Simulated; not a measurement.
# IrCd2Na3F6, r2SCAN: a self-consistent calculation at fixed positions

Program: an electronic-structure code (development build), plane waves with its own PAW datasets. The cell is a known structure type with other elements put in, at an estimated volume. It was generated, and needn't be a real material.

## Input

Lengths are in Å, energies in eV and positions fractional. Keys for the starting density, mixing and convergence are left out.

```yaml
crystal:
  lattice:
    - [2.889072, 4.990957, 0.0]
    - [2.889072, -4.990957, 0.0]
    - [1.980557, 0.0, -5.456341]
  atoms:
    - { symbol: Ir, position: [0.0, 0.0, 0.0] }
    - { symbol: Cd, position: [0.66744, 0.33256, 0.0] }
    - { symbol: Cd, position: [0.33256, 0.66744, 0.0] }
    - { symbol: Na, position: [0.5, 0.5, 0.5] }
    - { symbol: Na, position: [0.8322, 0.1678, 0.5] }
    - { symbol: Na, position: [0.1678, 0.8322, 0.5] }
    - { symbol: F, position: [0.6362, 0.9292, 0.2153] }
    - { symbol: F, position: [0.0708, 0.3638, 0.7847] }
    - { symbol: F, position: [0.3638, 0.0708, 0.7847] }
    - { symbol: F, position: [0.9292, 0.6362, 0.2153] }
    - { symbol: F, position: [0.7788, 0.7788, 0.7946] }
    - { symbol: F, position: [0.2212, 0.2212, 0.2054] }
kpoints:
  mp_grid: { grid: [4, 4, 4], shift: [0.5, 0.5, 0.5] }
magnetization:
  spin_polarized: false
scf:
  occupations: { method: cold, width: 0.1542 }
  lower_state_search: "off"
hamiltonian:
  pseudopotentials: { kind: paw }
  xc: r2scan
basis:
  ecutwfc: 500
```

## Result

- Free energy: -37809.0738 eV per cell, -3150.7561 eV per atom (its zero depends on the PAW datasets)
- Energy extrapolated to zero smearing: -37809.0736 eV per cell
- Valence electrons: 126
- k-points at the start of the run: 20
- Spin: not polarised

Electrons near each atom are the smooth valence density's integral over a sphere (radii in Å: Ir 1.40, Cd 1.40, Na 1.40, F 0.96). The spheres may overlap, only waves up to 11 Å⁻¹ are summed, and the values aren't ionic charges.

| Atom | Electrons |
|---|---|
| Ir 1 | 16.28 |
| Cd 2 | 18.76 |
| Cd 3 | 18.76 |
| Na 4 | 8.35 |
| Na 5 | 8.34 |
| Na 6 | 8.34 |
| F 7 | 6.77 |
| F 8 | 6.77 |
| F 9 | 6.77 |
| F 10 | 6.77 |
| F 11 | 6.78 |
| F 12 | 6.78 |

Long-wave Fourier components of the smooth valence density, as its integral over the cell times exp(-iG·r), in electrons:

| h k l | d, Å | Re | Im |
|---|---|---|---|
| 0 0 1 | 5.456 | 34.5 | 0.00 |
| 1 -1 0 | 4.991 | 2.17 | 0.00 |
| 0 1 0 | 4.771 | 2.14 | 0.00 |
| 1 0 0 | 4.771 | 2.14 | 0.00 |
| 0 1 1 | 4.284 | 0.78 | 0.00 |
| 1 0 1 | 4.284 | 0.78 | 0.00 |
| 1 -1 1 | 3.683 | -1.61 | 0.00 |
| 1 -1 -1 | 3.683 | -1.61 | 0.00 |
| 0 1 -1 | 3.154 | -4.58 | 0.00 |
| 1 0 -1 | 3.154 | -4.58 | 0.00 |
| 1 1 1 | 2.850 | 13.7 | 0.00 |
| 1 -2 0 | 2.837 | 13.8 | 0.00 |
| 2 -1 0 | 2.837 | 13.8 | 0.00 |
| 0 1 2 | 2.750 | -7.72 | 0.00 |

This state isn't known to be the ground state.
